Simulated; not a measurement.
# Te2Sr2K2, r2SCAN: a self-consistent calculation at fixed positions

Program: an electronic-structure code (development build), plane waves with its own PAW datasets. The cell is a known structure type with other elements put in, then strained and with its atoms displaced. It was generated, and needn't be a real material.

## Input

Lengths are in Å, energies in eV and positions fractional. Keys for the starting density, mixing and convergence are left out.

```yaml
crystal:
  lattice:
    - [4.991738, 0.127857, 0.023364]
    - [0.127857, 5.21844, 0.015741]
    - [0.037259, 0.025104, 8.173625]
  atoms:
    - { symbol: Te, position: [0.280146, 0.227181, 0.193913] }
    - { symbol: Te, position: [0.725801, 0.728232, 0.781614] }
    - { symbol: Sr, position: [0.756668, 0.280407, 0.996485] }
    - { symbol: Sr, position: [0.298699, 0.783526, 0.015375] }
    - { symbol: K, position: [0.258235, 0.222589, 0.646235] }
    - { symbol: K, position: [0.782466, 0.729451, 0.32271] }
kpoints:
  mp_grid: { grid: [4, 4, 3], shift: [0.0, 0.0, 0.5] }
magnetization:
  spin_polarized: false
scf:
  occupations: { method: fermi_dirac }
  lower_state_search: "off"
hamiltonian:
  pseudopotentials: { kind: paw }
  xc: r2scan
basis:
  ecutwfc: 500
```

## Result

- Free energy: -24188.5652 eV per cell, -4031.4275 eV per atom (its zero depends on the PAW datasets)
- Energy extrapolated to zero smearing: -24188.4797 eV per cell
- Valence electrons: 70
- k-points at the start of the run: 26
- Spin: not polarised

Electrons near each atom are the smooth valence density's integral over a sphere (radii in Å: Te 1.40, Sr 1.40, K 1.40). The spheres may overlap, only waves up to 11 Å⁻¹ are summed, and the values aren't ionic charges.

| Atom | Electrons |
|---|---|
| Te 1 | 14.37 |
| Te 2 | 14.29 |
| Sr 3 | 8.25 |
| Sr 4 | 8.30 |
| K 5 | 7.84 |
| K 6 | 7.86 |

Long-wave Fourier components of the smooth valence density, as its integral over the cell times exp(-iG·r), in electrons:

| h k l | d, Å | Re | Im |
|---|---|---|---|
| 0 0 1 | 8.173 | 17.1 | -0.84 |
| 0 1 0 | 5.213 | 0.53 | 0.09 |
| 1 0 0 | 4.987 | -5.26 | 0.30 |
| 0 1 1 | 4.407 | -11.6 | -2.62 |
| 0 1 -1 | 4.384 | 11.8 | 1.04 |
| 1 0 1 | 4.274 | -16.1 | -1.19 |
| 1 0 -1 | 4.240 | 9.66 | 0.60 |
| 0 0 2 | 4.087 | -13.0 | -5.19 |
| 1 1 0 | 3.697 | -23.1 | -7.11 |
| 1 -1 0 | 3.517 | 21.1 | -6.79 |
| 1 1 1 | 3.382 | 14.0 | -3.78 |
| 1 1 -1 | 3.355 | 5.81 | -4.27 |
| 1 -1 1 | 3.233 | -13.9 | 0.99 |
| 1 -1 -1 | 3.228 | -6.25 | -0.78 |

This state isn't known to be the ground state.
